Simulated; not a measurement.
# Ni2H2Lu, PBE: a self-consistent calculation at fixed positions

Program: an electronic-structure code (development build), plane waves with its own PAW datasets. The cell is a known structure type with other elements put in, then strained and with its atoms displaced. It was generated, and needn't be a real material.

## Input

Lengths are in Å, energies in eV and positions fractional. Keys for the starting density, mixing and convergence are left out.

```yaml
crystal:
  lattice:
    - [3.791693, 0.025567, -0.016414]
    - [-1.873705, 3.27392, 0.008938]
    - [-0.016758, 0.000861, 3.834167]
  atoms:
    - { symbol: Ni, position: [0.305289, 0.655056, 0.519943] }
    - { symbol: Ni, position: [0.657959, 0.314866, 0.494643] }
    - { symbol: H, position: [0.678785, 0.35029, 0.998644] }
    - { symbol: H, position: [0.309153, 0.659594, 0.972839] }
    - { symbol: Lu, position: [0.980639, 0.954355, 0.000337] }
kpoints:
  mp_grid: { grid: [5, 6, 5], shift: [0.5, 0.5, 0.0] }
magnetization:
  spin_polarized: false
scf:
  occupations: { method: fermi_dirac, width: 0.1383 }
  lower_state_search: "off"
hamiltonian:
  pseudopotentials: { kind: paw }
  xc: pbe
basis:
  ecutwfc: 420
```

## Result

- Free energy: -26444.4220 eV per cell, -5288.8844 eV per atom (its zero depends on the PAW datasets)
- Energy extrapolated to zero smearing: -26444.3270 eV per cell
- Valence electrons: 63
- k-points at the start of the run: 75
- Spin: not polarised

Electrons near each atom are the smooth valence density's integral over a sphere (radii in Å: Ni 1.38, H 0.66, Lu 1.40). The spheres may overlap, only waves up to 11 Å⁻¹ are summed, and the values aren't ionic charges.

| Atom | Electrons |
|---|---|
| Ni 1 | 18.23 |
| Ni 2 | 18.19 |
| H 3 | 0.69 |
| H 4 | 0.69 |
| Lu 5 | 23.11 |

Long-wave Fourier components of the smooth valence density, as its integral over the cell times exp(-iG·r), in electrons:

| h k l | d, Å | Re | Im |
|---|---|---|---|
| 0 0 1 | 3.834 | -8.97 | 1.48 |
| 1 0 0 | 3.304 | 4.85 | 0.72 |
| 0 1 0 | 3.287 | 2.95 | 3.89 |
| 1 -1 0 | 3.265 | 0.90 | -3.38 |
| 1 0 -1 | 2.512 | 23.7 | 3.40 |
| 0 1 1 | 2.496 | 23.9 | 4.73 |
| 1 -1 -1 | 2.495 | 30.0 | -1.42 |
| 0 1 -1 | 2.495 | 27.4 | 6.30 |
| 1 0 1 | 2.494 | 27.4 | 2.65 |
| 1 -1 1 | 2.476 | 26.5 | -2.94 |
| 0 0 2 | 1.917 | 32.6 | -1.73 |
| 1 1 0 | 1.908 | 31.4 | 8.90 |
| 2 -1 0 | 1.896 | 32.2 | 2.28 |
| 1 -2 0 | 1.886 | 31.1 | -6.46 |

This state isn't known to be the ground state.
